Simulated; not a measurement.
# Te4Se4Cd2, r2SCAN: a self-consistent calculation at fixed positions

Program: an electronic-structure code (development build), plane waves with its own PAW datasets. The cell is a known structure type with other elements put in, then strained and with its atoms displaced. It was generated, and needn't be a real material.

## Input

Lengths are in Å, energies in eV and positions fractional. Keys for the starting density, mixing and convergence are left out.

```yaml
crystal:
  lattice:
    - [0.098866, -0.031601, 6.736295]
    - [7.457784, -0.035853, 0.107568]
    - [3.645646, 6.774456, -3.34679]
  atoms:
    - { symbol: Te, position: [0.838407, 0.325876, 0.748629] }
    - { symbol: Te, position: [0.07, 0.728835, 0.203575] }
    - { symbol: Te, position: [0.646403, 0.122697, 0.243068] }
    - { symbol: Te, position: [0.397708, 0.903708, 0.804199] }
    - { symbol: Se, position: [0.143957, 0.184934, 0.320817] }
    - { symbol: Se, position: [0.877032, 0.79741, 0.691481] }
    - { symbol: Se, position: [0.370576, 0.444178, 0.704705] }
    - { symbol: Se, position: [0.676559, 0.572952, 0.28088] }
    - { symbol: Cd, position: [0.243619, 0.018255, 0.968024] }
    - { symbol: Cd, position: [0.773065, 0.980872, 0.013893] }
kpoints:
  mp_grid: { grid: [3, 3, 3], shift: [0.5, 0.5, 0.0] }
magnetization:
  spin_polarized: false
scf:
  occupations: { method: fermi_dirac }
  lower_state_search: "off"
hamiltonian:
  pseudopotentials: { kind: paw }
  xc: r2scan
basis:
  ecutwfc: 500
```

## Result

- Free energy: -66420.1634 eV per cell, -6642.0163 eV per atom (its zero depends on the PAW datasets)
- Energy extrapolated to zero smearing: -66419.9714 eV per cell
- Valence electrons: 168
- k-points at the start of the run: 14
- Spin: not polarised

Electrons near each atom are the smooth valence density's integral over a sphere (radii in Å: Te 1.40, Se 1.40, Cd 1.40). The spheres may overlap, only waves up to 11 Å⁻¹ are summed, and the values aren't ionic charges.

| Atom | Electrons |
|---|---|
| Te 1 | 13.92 |
| Te 2 | 14.28 |
| Te 3 | 13.82 |
| Te 4 | 14.09 |
| Se 5 | 14.59 |
| Se 6 | 14.59 |
| Se 7 | 14.62 |
| Se 8 | 14.63 |
| Cd 9 | 18.87 |
| Cd 10 | 19.23 |

Long-wave Fourier components of the smooth valence density, as its integral over the cell times exp(-iG·r), in electrons:

| h k l | d, Å | Re | Im |
|---|---|---|---|
| 0 0 1 | 6.776 | 26.6 | 1.99 |
| 0 1 0 | 6.559 | 32.4 | 1.83 |
| 0 1 1 | 6.506 | 36.6 | 4.04 |
| 1 0 -1 | 6.053 | -10.3 | 6.27 |
| 1 0 0 | 6.008 | 6.53 | 9.35 |
| 1 1 0 | 5.071 | -0.24 | 0.84 |
| 1 -1 -1 | 4.927 | -6.30 | 2.51 |
| 1 1 -1 | 4.087 | -0.20 | -1.96 |
| 1 1 1 | 4.034 | 4.74 | 2.59 |
| 1 -1 -2 | 3.986 | 5.09 | 13.9 |
| 1 -1 0 | 3.984 | 10.8 | -12.6 |
| 0 1 -1 | 3.880 | 39.9 | 8.62 |
| 0 1 2 | 3.847 | 49.3 | 13.4 |
| 1 0 -2 | 3.768 | -12.4 | -2.83 |

This state isn't known to be the ground state.
